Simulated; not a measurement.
# C2P4, r2SCAN: a self-consistent calculation at fixed positions

Program: an electronic-structure code (development build), plane waves with its own PAW datasets. The cell is a known structure type with other elements put in, at an estimated volume. It was generated, and needn't be a real material.

## Input

Lengths are in Å, energies in eV and positions fractional. Keys for the starting density, mixing and convergence are left out.

```yaml
crystal:
  lattice:
    - [4.791331, 0.0, 0.0]
    - [0.0, 5.535244, 0.0]
    - [0.0, 0.0, 2.736759]
  atoms:
    - { symbol: C, position: [0.0, 0.0, 0.0] }
    - { symbol: C, position: [0.5, 0.5, 0.5] }
    - { symbol: P, position: [0.1614, 0.3725, 0.0] }
    - { symbol: P, position: [0.8386, 0.6275, 0.0] }
    - { symbol: P, position: [0.6614, 0.1275, 0.5] }
    - { symbol: P, position: [0.3386, 0.8725, 0.5] }
kpoints:
  mp_grid: { grid: [4, 3, 7], shift: [0.0, 0.0, 0.5] }
magnetization:
  spin_polarized: false
scf:
  occupations: { method: fermi_dirac, width: 0.0103 }
  lower_state_search: "off"
hamiltonian:
  pseudopotentials: { kind: paw }
  xc: r2scan
basis:
  ecutwfc: 500
```

## Result

- Free energy: -3530.1941 eV per cell, -588.3657 eV per atom (its zero depends on the PAW datasets)
- Energy extrapolated to zero smearing: -3530.1930 eV per cell
- Valence electrons: 28
- k-points at the start of the run: 24
- Spin: not polarised

Electrons near each atom are the smooth valence density's integral over a sphere (radii in Å: C 1.06, P 1.39). The spheres may overlap, only waves up to 11 Å⁻¹ are summed, and the values aren't ionic charges.

| Atom | Electrons |
|---|---|
| C 1 | 3.52 |
| C 2 | 3.52 |
| P 3 | 4.80 |
| P 4 | 4.80 |
| P 5 | 4.80 |
| P 6 | 4.80 |

Long-wave Fourier components of the smooth valence density, as its integral over the cell times exp(-iG·r), in electrons:

| h k l | d, Å | Re | Im |
|---|---|---|---|
| 1 1 0 | 3.623 | 1.87 | 0.00 |
| 1 -1 0 | 3.623 | 1.87 | 0.00 |
| 0 2 0 | 2.768 | 4.09 | 0.00 |
| 0 1 1 | 2.453 | 0.66 | 0.00 |
| 0 1 -1 | 2.453 | 0.66 | 0.00 |
| 1 2 0 | 2.397 | 3.05 | 0.00 |
| 1 -2 0 | 2.397 | -3.05 | 0.00 |
| 2 0 0 | 2.396 | 1.92 | 0.00 |
| 1 0 1 | 2.376 | 5.03 | 0.00 |
| 1 0 -1 | 2.376 | 5.03 | 0.00 |
| 2 1 0 | 2.199 | -1.61 | 0.00 |
| 2 -1 0 | 2.199 | 1.61 | 0.00 |
| 1 1 1 | 2.184 | -1.37 | 0.00 |
| 1 1 -1 | 2.184 | -1.37 | 0.00 |

This state isn't known to be the ground state.
